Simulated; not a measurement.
# Pa, PBEsol: a self-consistent calculation at fixed positions

Program: an electronic-structure code (development build), plane waves with its own PAW datasets. The cell is a known structure type with other elements put in, then strained and with its atoms displaced. It was generated, and needn't be a real material.

## Input

Lengths are in Å, energies in eV and positions fractional. Keys for the starting density, mixing and convergence are left out.

```yaml
crystal:
  lattice:
    - [-0.002666, 2.319892, 2.297135]
    - [2.297708, 0.00763, 2.286839]
    - [2.281594, 2.293483, 0.023743]
  atoms:
    - { symbol: Pa, position: [0.990694, 0.997893, 0.009476] }
kpoints:
  mp_grid: { grid: [7, 7, 7], shift: [0.0, 0.0, 0.5] }
magnetization:
  spin_polarized: false
scf:
  occupations: { method: fermi_dirac }
  lower_state_search: "off"
hamiltonian:
  pseudopotentials: { kind: paw }
  xc: pbesol
basis:
  ecutwfc: 420
```

## Result

- Free energy: -13466.9040 eV per cell, -13466.9040 eV per atom (its zero depends on the PAW datasets)
- Energy extrapolated to zero smearing: -13466.8738 eV per cell
- Valence electrons: 13
- k-points at the start of the run: 172
- Spin: not polarised

Electrons near each atom are the smooth valence density's integral over a sphere (radii in Å: Pa 1.40). The spheres may overlap, only waves up to 11 Å⁻¹ are summed, and the values aren't ionic charges.

| Atom | Electrons |
|---|---|
| Pa 1 | 10.05 |

Long-wave Fourier components of the smooth valence density, as its integral over the cell times exp(-iG·r), in electrons:

| h k l | d, Å | Re | Im |
|---|---|---|---|
| 1 0 0 | 2.661 | 3.64 | 0.21 |
| 1 1 1 | 2.657 | 3.64 | 0.04 |
| 0 1 0 | 2.645 | 3.60 | 0.05 |
| 0 0 1 | 2.620 | 3.51 | -0.21 |
| 1 0 1 | 2.303 | 2.50 | 0.00 |
| 0 1 1 | 2.291 | 2.47 | -0.11 |
| 1 1 0 | 2.280 | 2.43 | 0.17 |
| 2 1 1 | 1.632 | 0.61 | 0.04 |
| 1 -1 0 | 1.631 | 0.60 | 0.03 |
| 1 2 1 | 1.621 | 0.58 | 0.01 |
| 1 1 2 | 1.617 | 0.57 | -0.03 |
| 1 0 -1 | 1.611 | 0.55 | 0.07 |
| 0 1 -1 | 1.608 | 0.55 | 0.04 |
| 1 2 0 | 1.374 | -0.03 | 0.00 |

This state isn't known to be the ground state.
